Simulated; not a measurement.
# SnMnPd2, a composed functional +U: a self-consistent calculation at fixed positions

Program: an electronic-structure code (development build), plane waves with its own PAW datasets. The cell matches entry 1539374 of the Crystallography Open Database, at 1.008 times its volume per atom.

## Input

Lengths are in Å, energies in eV and positions fractional. Keys for the starting density, mixing and convergence are left out.

```yaml
crystal:
  lattice:
    - [0.0, 3.199655, 3.199655]
    - [3.199655, 0.0, 3.199655]
    - [3.199655, 3.199655, 0.0]
  atoms:
    - { symbol: Sn, position: [0.5, 0.5, 0.5] }
    - { symbol: Mn, position: [0.0, 0.0, 0.0] }
    - { symbol: Pd, position: [0.25, 0.25, 0.25] }
    - { symbol: Pd, position: [0.75, 0.75, 0.75] }
kpoints:
  mp_grid: { grid: [5, 5, 5], shift: [0.0, 0.0, 0.0] }
magnetization:
  spin_polarized: false
scf:
  occupations: { method: fermi_dirac }
  lower_state_search: "off"
hamiltonian:
  pseudopotentials: { kind: paw }
  xc: { exchange: rpw86, correlation: pbe }
  hubbard:
    projectors: all-electron-ortho-atomic
    sites: [{ species: Pd, l: d, u_eff: 3.94 }]
basis:
  ecutwfc: 420
```

## Result

- Free energy: -24029.5502 eV per cell, -6007.3876 eV per atom (its zero depends on the PAW datasets)
- Energy extrapolated to zero smearing: -24029.4040 eV per cell
- Valence electrons: 65
- k-points at the start of the run: 10
- Spin: not polarised

Electrons near each atom are the smooth valence density's integral over a sphere (radii in Å: Sn 1.40, Mn 1.40, Pd 1.40). The spheres may overlap, only waves up to 11 Å⁻¹ are summed, and the values aren't ionic charges.

| Atom | Electrons |
|---|---|
| Sn 1 | 12.31 |
| Mn 2 | 14.21 |
| Pd 3 | 17.45 |
| Pd 4 | 17.45 |

Eigenvalues of the Hubbard occupation matrices (for one spin):

- Pd 3 4d: 0.93 0.93 0.93 0.98 0.98
- Pd 4 4d: 0.93 0.93 0.93 0.98 0.98

Long-wave Fourier components of the smooth valence density, as its integral over the cell times exp(-iG·r), in electrons:

| h k l | d, Å | Re | Im |
|---|---|---|---|
| 0 0 1 | 3.695 | 2.11 | 0.00 |
| 0 1 0 | 3.695 | 2.11 | 0.00 |
| 1 0 0 | 3.695 | 2.11 | 0.00 |
| 1 1 1 | 3.695 | 2.11 | 0.00 |
| 0 1 1 | 3.200 | -5.26 | 0.00 |
| 1 0 1 | 3.200 | -5.26 | 0.00 |
| 1 1 0 | 3.200 | -5.26 | 0.00 |
| 1 2 1 | 2.263 | 32.1 | 0.00 |
| 2 1 1 | 2.263 | 32.1 | 0.00 |
| 0 1 -1 | 2.263 | 32.1 | 0.00 |
| 1 0 -1 | 2.263 | 32.1 | 0.00 |
| 1 1 2 | 2.263 | 32.1 | 0.00 |
| 1 -1 0 | 2.263 | 32.1 | 0.00 |
| 0 1 2 | 1.929 | 2.27 | 0.00 |

This state isn't known to be the ground state.
